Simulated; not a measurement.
# LaBAl2Ru2, PBE: a self-consistent calculation at fixed positions

Program: an electronic-structure code (development build), plane waves with its own PAW datasets. The cell matches entry 4315144 of the Crystallography Open Database, at 1.000 times its volume per atom.

## Input

Lengths are in Å, energies in eV and positions fractional. Keys for the starting density, mixing and convergence are left out.

```yaml
crystal:
  lattice:
    - [4.2098083, 0.0, 0.0]
    - [0.0, 4.2098083, 0.0]
    - [0.0, 0.0, 5.66036996]
  atoms:
    - { symbol: La, position: [0.0, 0.0, 0.5] }
    - { symbol: B, position: [0.0, 0.0, 0.0] }
    - { symbol: Al, position: [0.5, 0.5, 0.2537] }
    - { symbol: Al, position: [0.5, 0.5, 0.7463] }
    - { symbol: Ru, position: [0.0, 0.5, 0.0], spin: 2, spin_axis: [0.71204, 0.47669, -0.51552] }
    - { symbol: Ru, position: [0.5, 0.0, 0.0], spin: 2, spin_axis: [-0.64135, 0.23404, -0.73068] }
kpoints:
  mp_grid: { grid: [4, 4, 3], shift: [0.0, 0.0, 0.0] }
magnetization:
  noncollinear: true
  spin_orbit: false
scf:
  occupations: { method: fermi_dirac }
hamiltonian:
  pseudopotentials: { kind: paw }
  xc: pbe
basis:
  ecutwfc: 420
```

## Result

- Free energy: -19242.1644 eV per cell, -3207.0274 eV per atom (its zero depends on the PAW datasets)
- Energy extrapolated to zero smearing: -19242.1281 eV per cell
- Valence electrons: 52
- k-points at the start of the run: 12
- Spin: spinor wavefunctions, with every site's spin moment under 0.01 μB

Electrons near each atom are the smooth valence density's integral over a sphere (radii in Å: La 1.40, B 1.15, Al 1.40, Ru 1.40). The spheres may overlap, only waves up to 11 Å⁻¹ are summed, and the values aren't ionic charges.

| Atom | Electrons |
|---|---|
| La 1 | 8.23 |
| B 2 | 3.13 |
| Al 3 | 2.41 |
| Al 4 | 2.41 |
| Ru 5 | 15.47 |
| Ru 6 | 15.47 |

Long-wave Fourier components of the smooth valence density, as its integral over the cell times exp(-iG·r), in electrons:

| h k l | d, Å | Re | Im |
|---|---|---|---|
| 0 0 1 | 5.660 | 21.9 | 0.00 |
| 0 1 0 | 4.210 | 5.64 | 0.00 |
| 1 0 0 | 4.210 | 5.64 | 0.00 |
| 0 1 1 | 3.378 | -3.17 | 0.00 |
| 0 1 -1 | 3.378 | -3.17 | 0.00 |
| 1 0 1 | 3.378 | -3.17 | 0.00 |
| 1 0 -1 | 3.378 | -3.17 | 0.00 |
| 1 1 0 | 2.977 | -13.0 | 0.00 |
| 1 -1 0 | 2.977 | -13.0 | 0.00 |
| 0 0 2 | 2.830 | 22.1 | 0.00 |
| 1 1 1 | 2.635 | -18.9 | 0.00 |
| 1 1 -1 | 2.635 | -18.9 | 0.00 |
| 1 -1 1 | 2.635 | -18.9 | 0.00 |
| 1 -1 -1 | 2.635 | -18.9 | 0.00 |

This state isn't known to be the ground state.
